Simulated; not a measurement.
# AuTi, LDA: a self-consistent calculation at fixed positions

Program: an electronic-structure code (development build), plane waves with its own PAW datasets. The cell is strained, with displaced atoms. It was generated, and needn't be a real material.

## Input

Lengths are in Å, energies in eV and positions fractional. Keys for the starting density, mixing and convergence are left out.

```yaml
crystal:
  lattice:
    - [3.355426, -0.041651, -0.001917]
    - [-0.041651, 3.242149, 0.018368]
    - [-0.001917, 0.018368, 3.264351]
  atoms:
    - { symbol: Au, position: [0.963935, 0.032923, 0.95387] }
    - { symbol: Ti, position: [0.570444, 0.441127, 0.420986] }
kpoints:
  mp_grid: { grid: [5, 6, 6], shift: [0.5, 0.0, 0.5] }
magnetization:
  spin_polarized: false
scf:
  occupations: { method: fermi_dirac }
hamiltonian:
  pseudopotentials: { kind: paw }
  xc: lda
basis:
  ecutwfc: 420
```

## Result

- Free energy: -15315.6474 eV per cell, -7657.8237 eV per atom (its zero depends on the PAW datasets)
- Energy extrapolated to zero smearing: -15315.5961 eV per cell
- Valence electrons: 31
- k-points at the start of the run: 90
- Spin: not polarised

Electrons near each atom are the smooth valence density's integral over a sphere (radii in Å: Au 1.40, Ti 1.40). The spheres may overlap, only waves up to 11 Å⁻¹ are summed, and the values aren't ionic charges.

| Atom | Electrons |
|---|---|
| Au 1 | 18.04 |
| Ti 2 | 10.95 |

Long-wave Fourier components of the smooth valence density, as its integral over the cell times exp(-iG·r), in electrons:

| h k l | d, Å | Re | Im |
|---|---|---|---|
| 1 0 0 | 3.355 | 5.35 | 6.32 |
| 0 0 1 | 3.264 | 5.21 | -0.12 |
| 0 1 0 | 3.241 | 5.04 | -5.40 |
| 1 -1 0 | 2.361 | 12.1 | -0.42 |
| 1 0 -1 | 2.341 | 12.2 | -5.20 |
| 1 0 1 | 2.338 | 13.4 | 4.68 |
| 0 1 1 | 2.313 | 12.4 | 5.05 |
| 1 1 0 | 2.302 | 14.3 | -0.24 |
| 0 1 -1 | 2.287 | 13.1 | -4.80 |
| 1 -1 -1 | 1.921 | 5.20 | 5.38 |
| 1 -1 1 | 1.905 | 0.46 | 5.63 |
| 1 1 1 | 1.888 | 1.90 | 0.07 |
| 1 1 -1 | 1.875 | 2.24 | 0.73 |
| 2 0 0 | 1.677 | 6.76 | -0.69 |

This state isn't known to be the ground state.
